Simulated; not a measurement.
# PtGa2, r2SCAN: a self-consistent calculation at fixed positions

Program: an electronic-structure code (development build), plane waves with its own PAW datasets. The cell is a known structure type with other elements put in, then strained and with its atoms displaced. It was generated, and needn't be a real material.

## Input

Lengths are in Å, energies in eV and positions fractional. Keys for the starting density, mixing and convergence are left out.

```yaml
crystal:
  lattice:
    - [-0.031285, 3.303865, 3.139197]
    - [3.06875, 0.090587, 3.017326]
    - [3.157295, 3.270539, 0.002041]
  atoms:
    - { symbol: Pt, position: [0.00382, 0.996591, 0.002924] }
    - { symbol: Ga, position: [0.235033, 0.253496, 0.256128] }
    - { symbol: Ga, position: [0.753403, 0.725119, 0.761707] }
kpoints:
  mp_grid: { grid: [5, 5, 5], shift: [0.0, 0.5, 0.0] }
magnetization:
  spin_polarized: false
scf:
  occupations: { method: fermi_dirac }
  lower_state_search: "off"
hamiltonian:
  pseudopotentials: { kind: paw }
  xc: r2scan
basis:
  ecutwfc: 500
```

## Result

- Free energy: -20118.6280 eV per cell, -6706.2093 eV per atom (its zero depends on the PAW datasets)
- Energy extrapolated to zero smearing: -20118.6085 eV per cell
- Valence electrons: 44
- k-points at the start of the run: 63
- Spin: not polarised

Electrons near each atom are the smooth valence density's integral over a sphere (radii in Å: Pt 1.40, Ga 1.40). The spheres may overlap, only waves up to 11 Å⁻¹ are summed, and the values aren't ionic charges.

| Atom | Electrons |
|---|---|
| Pt 1 | 16.99 |
| Ga 2 | 11.86 |
| Ga 3 | 11.87 |

Long-wave Fourier components of the smooth valence density, as its integral over the cell times exp(-iG·r), in electrons:

| h k l | d, Å | Re | Im |
|---|---|---|---|
| 1 0 0 | 3.707 | 14.0 | -0.27 |
| 0 0 1 | 3.655 | 13.1 | -0.25 |
| 1 1 1 | 3.653 | 13.0 | -0.26 |
| 0 1 0 | 3.517 | 10.6 | 0.14 |
| 1 0 1 | 3.240 | -7.11 | -0.12 |
| 0 1 1 | 3.127 | -7.12 | -0.17 |
| 1 1 0 | 3.074 | -7.08 | -1.92 |
| 2 1 1 | 2.275 | 23.0 | 0.93 |
| 1 1 2 | 2.272 | 23.0 | -0.44 |
| 1 0 -1 | 2.236 | 22.6 | 1.35 |
| 1 -1 0 | 2.228 | 22.4 | -0.80 |
| 0 1 -1 | 2.187 | 21.9 | 2.10 |
| 1 2 1 | 2.150 | 21.6 | 1.67 |
| 2 1 2 | 1.962 | 6.92 | -0.36 |

This state isn't known to be the ground state.
